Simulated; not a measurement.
# S, r2SCAN: a self-consistent calculation at fixed positions

Program: an electronic-structure code (development build), plane waves with its own PAW datasets. The system is an isolated atom, molecule or cluster in a periodic box.

## Input

Lengths are in Å, energies in eV and positions fractional. Keys for the starting density, mixing and convergence are left out.

```yaml
crystal:
  lattice:
    - [8.470706, 0.0, 0.0]
    - [0.0, 8.470706, 0.0]
    - [0.0, 0.0, 8.470706]
  atoms:
    - { symbol: S, position: [0.5, 0.5, 0.5], spin: 2.0 }
kpoints:
  mp_grid: { grid: [1, 1, 1], shift: [0.0, 0.0, 0.0] }
magnetization:
  spin_polarized: true
scf:
  occupations: { method: fermi_dirac }
hamiltonian:
  pseudopotentials: { kind: paw }
  xc: r2scan
basis:
  ecutwfc: 500
```

## Result

- Free energy: -902.8609 eV per cell, -902.8609 eV per atom (its zero depends on the PAW datasets)
- Energy extrapolated to zero smearing: -902.8593 eV per cell
- Valence electrons: 6
- k-points at the start of the run: 1 (the crystal's symmetry wasn't imposed)
- Spin: collinear
- Total spin moment of the cell: about 2.0 μB

Electrons near each atom are the smooth valence density's integral over a sphere (radii in Å: S 1.32). The spheres may overlap, only waves up to 11 Å⁻¹ are summed, and the values aren't ionic charges. The spin moments are the program's own, from other spheres that don't overlap.

| Atom | Electrons | Spin moment, μB |
|---|---|---|
| S 1 | 4.71 | 2.00 |

Long-wave Fourier components of the smooth valence density, as its integral over the cell times exp(-iG·r), in electrons:

| h k l | d, Å | Re | Im |
|---|---|---|---|
| 0 0 1 | 8.471 | -5.34 | 0.00 |
| 0 1 0 | 8.471 | -5.36 | 0.00 |
| 1 0 0 | 8.471 | -5.35 | 0.00 |
| 0 1 1 | 5.990 | 4.70 | 0.00 |
| 0 1 -1 | 5.990 | 4.87 | 0.00 |
| 1 0 1 | 5.990 | 4.87 | 0.00 |
| 1 0 -1 | 5.990 | 4.69 | 0.00 |
| 1 1 0 | 5.990 | 4.86 | 0.00 |
| 1 -1 0 | 5.990 | 4.71 | 0.00 |
| 1 1 1 | 4.891 | -4.35 | 0.00 |
| 1 1 -1 | 4.891 | -4.34 | 0.00 |
| 1 -1 1 | 4.891 | -4.36 | 0.00 |
| 1 -1 -1 | 4.891 | -4.06 | 0.00 |
| 0 0 2 | 4.235 | 3.81 | 0.00 |

This state isn't known to be the ground state.
